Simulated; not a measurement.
# IrRb2F6, r2SCAN: a self-consistent calculation at fixed positions

Program: an electronic-structure code (development build), plane waves with its own PAW datasets. The cell is strained, with displaced atoms. It was generated, and needn't be a real material.

## Input

Lengths are in Å, energies in eV and positions fractional. Keys for the starting density, mixing and convergence are left out.

```yaml
crystal:
  lattice:
    - [3.145554, 5.247996, -0.041658]
    - [-3.037541, 5.185635, 0.081402]
    - [-0.098787, 0.01842, 4.757476]
  atoms:
    - { symbol: Ir, position: [0.012154, 0.980343, 0.528669] }
    - { symbol: Rb, position: [0.665822, 0.666302, 0.169618] }
    - { symbol: Rb, position: [0.34664, 0.35745, 0.802142] }
    - { symbol: F, position: [0.193039, 0.150073, 0.296603] }
    - { symbol: F, position: [0.679209, 0.153603, 0.308802] }
    - { symbol: F, position: [0.152071, 0.665748, 0.294212] }
    - { symbol: F, position: [0.328216, 0.836782, 0.701337] }
    - { symbol: F, position: [0.847183, 0.835267, 0.709726] }
    - { symbol: F, position: [0.845844, 0.298835, 0.726359] }
kpoints:
  mp_grid: { grid: [4, 4, 4], shift: [0.5, 0.5, 0.5] }
magnetization:
  spin_polarized: false
scf:
  occupations: { method: fermi_dirac, width: 0.0417 }
  lower_state_search: "off"
hamiltonian:
  pseudopotentials: { kind: paw }
  xc: r2scan
basis:
  ecutwfc: 500
```

## Result

- Free energy: -23366.5734 eV per cell, -2596.2859 eV per atom (its zero depends on the PAW datasets)
- Energy extrapolated to zero smearing: -23366.5272 eV per cell
- Valence electrons: 77
- k-points at the start of the run: 32
- Spin: not polarised

Electrons near each atom are the smooth valence density's integral over a sphere (radii in Å: Ir 1.40, Rb 1.40, F 0.96). The spheres may overlap, only waves up to 11 Å⁻¹ are summed, and the values aren't ionic charges.

| Atom | Electrons |
|---|---|
| Ir 1 | 16.42 |
| Rb 2 | 7.45 |
| Rb 3 | 7.46 |
| F 4 | 6.67 |
| F 5 | 6.70 |
| F 6 | 6.70 |
| F 7 | 6.78 |
| F 8 | 6.79 |
| F 9 | 6.72 |

Long-wave Fourier components of the smooth valence density, as its integral over the cell times exp(-iG·r), in electrons:

| h k l | d, Å | Re | Im |
|---|---|---|---|
| 1 0 0 | 5.365 | 14.2 | -1.40 |
| 0 1 0 | 5.268 | 15.1 | 2.09 |
| 1 1 0 | 5.216 | 15.5 | 2.58 |
| 0 0 1 | 4.754 | -18.3 | 3.01 |
| 1 0 -1 | 3.615 | -12.7 | -0.26 |
| 0 1 1 | 3.600 | -17.0 | 0.94 |
| 1 1 1 | 3.528 | -13.0 | 2.83 |
| 1 0 1 | 3.504 | -15.7 | 4.73 |
| 1 1 -1 | 3.499 | -15.1 | -7.05 |
| 0 1 -1 | 3.463 | -14.4 | -2.32 |
| 1 -1 0 | 3.089 | 7.37 | -1.85 |
| 2 1 0 | 3.057 | 7.32 | 2.26 |
| 1 2 0 | 3.004 | 7.01 | -1.58 |
| 2 0 0 | 2.682 | -9.61 | 0.57 |

This state isn't known to be the ground state.
